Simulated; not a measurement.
# TiO2Mn, r2SCAN: a self-consistent calculation at fixed positions

Program: an electronic-structure code (development build), plane waves with its own PAW datasets. The cell is a known structure type with other elements put in, at an estimated volume. It was generated, and needn't be a real material.

## Input

Lengths are in Å, energies in eV and positions fractional. Keys for the starting density, mixing and convergence are left out.

```yaml
crystal:
  lattice:
    - [1.57210967, 2.72296947, 0.0]
    - [-1.57210967, 2.72296947, 0.0]
    - [-1.57210967, 0.90765246, 5.92889088]
  atoms:
    - { symbol: Ti, position: [0.5, 0.0, 0.5] }
    - { symbol: O, position: [0.104, 0.792, 0.312] }
    - { symbol: O, position: [0.896, 0.208, 0.688] }
    - { symbol: Mn, position: [0.0, 0.0, 0.0] }
kpoints:
  mp_grid: { grid: [7, 7, 3], shift: [0.0, 0.0, 0.5] }
magnetization:
  spin_polarized: false
scf:
  occupations: { method: fermi_dirac }
  lower_state_search: "off"
hamiltonian:
  pseudopotentials: { kind: paw }
  xc: r2scan
basis:
  ecutwfc: 500
```

## Result

- Free energy: -7546.7305 eV per cell, -1886.6826 eV per atom (its zero depends on the PAW datasets)
- Energy extrapolated to zero smearing: -7546.6171 eV per cell
- Valence electrons: 39
- k-points at the start of the run: 44
- Spin: not polarised

Electrons near each atom are the smooth valence density's integral over a sphere (radii in Å: Ti 1.40, O 0.95, Mn 1.40). The spheres may overlap, only waves up to 11 Å⁻¹ are summed, and the values aren't ionic charges.

| Atom | Electrons |
|---|---|
| Ti 1 | 11.04 |
| O 2 | 5.76 |
| O 3 | 5.76 |
| Mn 4 | 14.75 |

Long-wave Fourier components of the smooth valence density, as its integral over the cell times exp(-iG·r), in electrons:

| h k l | d, Å | Re | Im |
|---|---|---|---|
| 0 0 1 | 5.929 | -0.94 | 0.00 |
| 0 0 2 | 2.964 | 11.2 | 0.00 |
| 1 0 0 | 2.692 | 9.60 | 0.00 |
| 0 1 1 | 2.692 | 9.60 | 0.00 |
| 1 1 0 | 2.692 | 9.60 | 0.00 |
| 1 0 -1 | 2.604 | 17.8 | 0.00 |
| 1 1 1 | 2.604 | 17.8 | 0.00 |
| 0 1 0 | 2.604 | 17.8 | 0.00 |
| 0 1 2 | 2.322 | 8.05 | 0.00 |
| 1 0 1 | 2.322 | 8.05 | 0.00 |
| 1 1 -1 | 2.322 | 8.05 | 0.00 |
| 0 1 -1 | 2.162 | -3.89 | 0.00 |
| 1 0 -2 | 2.162 | -3.89 | 0.00 |
| 1 1 2 | 2.162 | -3.89 | 0.00 |

This state isn't known to be the ground state.
